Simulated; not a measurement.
# Ba4O8Tl4, PBE: a self-consistent calculation at fixed positions

Program: an electronic-structure code (development build), plane waves with its own PAW datasets. The cell is a known structure type with other elements put in, at an estimated volume. It was generated, and needn't be a real material.

## Input

Lengths are in Å, energies in eV and positions fractional. Keys for the starting density, mixing and convergence are left out.

```yaml
crystal:
  lattice:
    - [3.762072, 0.0, 0.0]
    - [0.0, 6.340017, 0.0]
    - [0.0, 0.0, 12.283269]
  atoms:
    - { symbol: Ba, position: [0.25, 0.1046, 0.1424] }
    - { symbol: Ba, position: [0.75, 0.3954, 0.6424] }
    - { symbol: Ba, position: [0.75, 0.8954, 0.8576] }
    - { symbol: Ba, position: [0.25, 0.6046, 0.3576] }
    - { symbol: O, position: [0.25, 0.236, 0.47] }
    - { symbol: O, position: [0.75, 0.264, 0.97] }
    - { symbol: O, position: [0.75, 0.764, 0.53] }
    - { symbol: O, position: [0.25, 0.736, 0.03] }
    - { symbol: O, position: [0.25, 0.651, 0.748] }
    - { symbol: O, position: [0.75, 0.849, 0.248] }
    - { symbol: O, position: [0.75, 0.349, 0.252] }
    - { symbol: O, position: [0.25, 0.151, 0.752] }
    - { symbol: Tl, position: [0.25, 0.9041, 0.6074] }
    - { symbol: Tl, position: [0.75, 0.5959, 0.1074] }
    - { symbol: Tl, position: [0.75, 0.0959, 0.3926] }
    - { symbol: Tl, position: [0.25, 0.4041, 0.8926] }
kpoints:
  mp_grid: { grid: [5, 3, 2], shift: [0.0, 0.0, 0.5] }
magnetization:
  spin_polarized: false
scf:
  occupations: { method: fermi_dirac }
  lower_state_search: "off"
hamiltonian:
  pseudopotentials: { kind: paw }
  xc: pbe
basis:
  ecutwfc: 420
```

## Result

- Free energy: -74118.6127 eV per cell, -4632.4133 eV per atom (its zero depends on the PAW datasets)
- Energy extrapolated to zero smearing: -74118.5411 eV per cell
- Valence electrons: 140
- k-points at the start of the run: 6
- Spin: not polarised

Electrons near each atom are the smooth valence density's integral over a sphere (radii in Å: Ba 1.40, O 0.95, Tl 1.40). The spheres may overlap, only waves up to 11 Å⁻¹ are summed, and the values aren't ionic charges.

| Atom | Electrons |
|---|---|
| Ba 1 | 7.40 |
| Ba 2 | 7.40 |
| Ba 3 | 7.40 |
| Ba 4 | 7.40 |
| O 5 | 5.56 |
| O 6 | 5.56 |
| O 7 | 5.56 |
| O 8 | 5.56 |
| O 9 | 5.57 |
| O 10 | 5.57 |
| O 11 | 5.57 |
| O 12 | 5.57 |
| Tl 13 | 11.33 |
| Tl 14 | 11.33 |
| Tl 15 | 11.33 |
| Tl 16 | 11.33 |

Long-wave Fourier components of the smooth valence density, as its integral over the cell times exp(-iG·r), in electrons:

| h k l | d, Å | Re | Im |
|---|---|---|---|
| 0 0 2 | 6.142 | 1.37 | 0.00 |
| 0 1 1 | 5.634 | -15.0 | 0.00 |
| 0 1 -1 | 5.634 | -15.0 | 0.00 |
| 0 1 2 | 4.411 | 15.2 | 0.00 |
| 0 1 -2 | 4.411 | -15.2 | 0.00 |
| 1 0 1 | 3.597 | 22.5 | 0.00 |
| 1 0 -1 | 3.597 | -22.5 | 0.00 |
| 0 1 3 | 3.439 | -2.85 | 0.00 |
| 0 1 -3 | 3.439 | -2.85 | 0.00 |
| 0 2 0 | 3.170 | -10.2 | 0.00 |
| 1 1 1 | 3.129 | -0.32 | 0.00 |
| 1 1 -1 | 3.129 | -0.32 | 0.00 |
| 1 -1 1 | 3.129 | 0.32 | 0.00 |
| 1 -1 -1 | 3.129 | 0.32 | 0.00 |

This state isn't known to be the ground state.
